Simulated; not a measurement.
# Si2Fe2Ho, PBE +U: a self-consistent calculation at fixed positions

Program: an electronic-structure code (development build), plane waves with its own PAW datasets. The cell is a known structure type with other elements put in, then strained and with its atoms displaced. It was generated, and needn't be a real material.

## Input

Lengths are in Å, energies in eV and positions fractional. Keys for the starting density, mixing and convergence are left out.

```yaml
crystal:
  lattice:
    - [-0.092981, 3.99623, 0.06693]
    - [3.783358, -0.092981, 0.026025]
    - [1.810416, 1.862197, -4.977739]
  atoms:
    - { symbol: Si, position: [0.319382, 0.376405, 0.264852] }
    - { symbol: Si, position: [0.657965, 0.614334, 0.769067] }
    - { symbol: Fe, position: [0.744161, 0.229202, 0.48496], spin: 4.0 }
    - { symbol: Fe, position: [0.227902, 0.747208, 0.487287], spin: 4.0 }
    - { symbol: Ho, position: [0.021171, 0.998643, 0.988631], spin: 4.0 }
kpoints:
  mp_grid: { grid: [5, 5, 4], shift: [0.5, 0.5, 0.0] }
magnetization:
  spin_polarized: true
scf:
  occupations: { method: fermi_dirac, width: 0.0181 }
hamiltonian:
  pseudopotentials: { kind: paw }
  xc: pbe
  hubbard:
    projectors: all-electron-ortho-atomic
    sites:
      - { species: Fe, l: d, u_eff: 1.71 }
      - { species: Ho, l: f, u_eff: 6.01 }
basis:
  ecutwfc: 420
```

## Result

- Free energy: -21550.6820 eV per cell, -4310.1364 eV per atom (its zero depends on the PAW datasets)
- Energy extrapolated to zero smearing: -21550.6807 eV per cell
- Valence electrons: 61
- k-points at the start of the run: 51
- Spin: collinear
- Total spin moment of the cell: about 8.3 μB

Electrons near each atom are the smooth valence density's integral over a sphere (radii in Å: Si 1.40, Fe 1.40, Ho 1.40). The spheres may overlap, only waves up to 11 Å⁻¹ are summed, and the values aren't ionic charges. The spin moments are the program's own, from other spheres that don't overlap.

| Atom | Electrons | Spin moment, μB |
|---|---|---|
| Si 1 | 4.10 | -0.07 |
| Si 2 | 3.76 | -0.06 |
| Fe 3 | 16.02 | 2.20 |
| Fe 4 | 16.14 | 2.01 |
| Ho 5 | 18.87 | 4.04 |

Long-wave Fourier components of the smooth valence density, as its integral over the cell times exp(-iG·r), in electrons:

| h k l | d, Å | Re | Im |
|---|---|---|---|
| 0 0 1 | 5.022 | -10.6 | -1.23 |
| 1 0 0 | 3.754 | 14.8 | -2.09 |
| 1 0 1 | 3.665 | 10.9 | -1.00 |
| 0 1 0 | 3.555 | 13.9 | 0.18 |
| 0 1 1 | 3.520 | 11.0 | 1.11 |
| 1 -1 0 | 2.813 | -7.60 | -2.02 |
| 1 1 1 | 2.681 | -7.03 | -5.96 |
| 1 0 -1 | 2.610 | 11.8 | -2.21 |
| 0 1 -1 | 2.525 | 11.4 | -0.64 |
| 1 0 2 | 2.522 | 12.9 | 0.21 |
| 0 0 2 | 2.511 | 30.3 | 5.48 |
| 0 1 2 | 2.488 | 13.5 | 1.90 |
| 1 -1 -1 | 2.468 | 30.7 | -3.95 |
| 1 -1 1 | 2.440 | 31.4 | 1.19 |

This state isn't known to be the ground state. An open f shell has many self-consistent states, and a run often ends in a higher one.
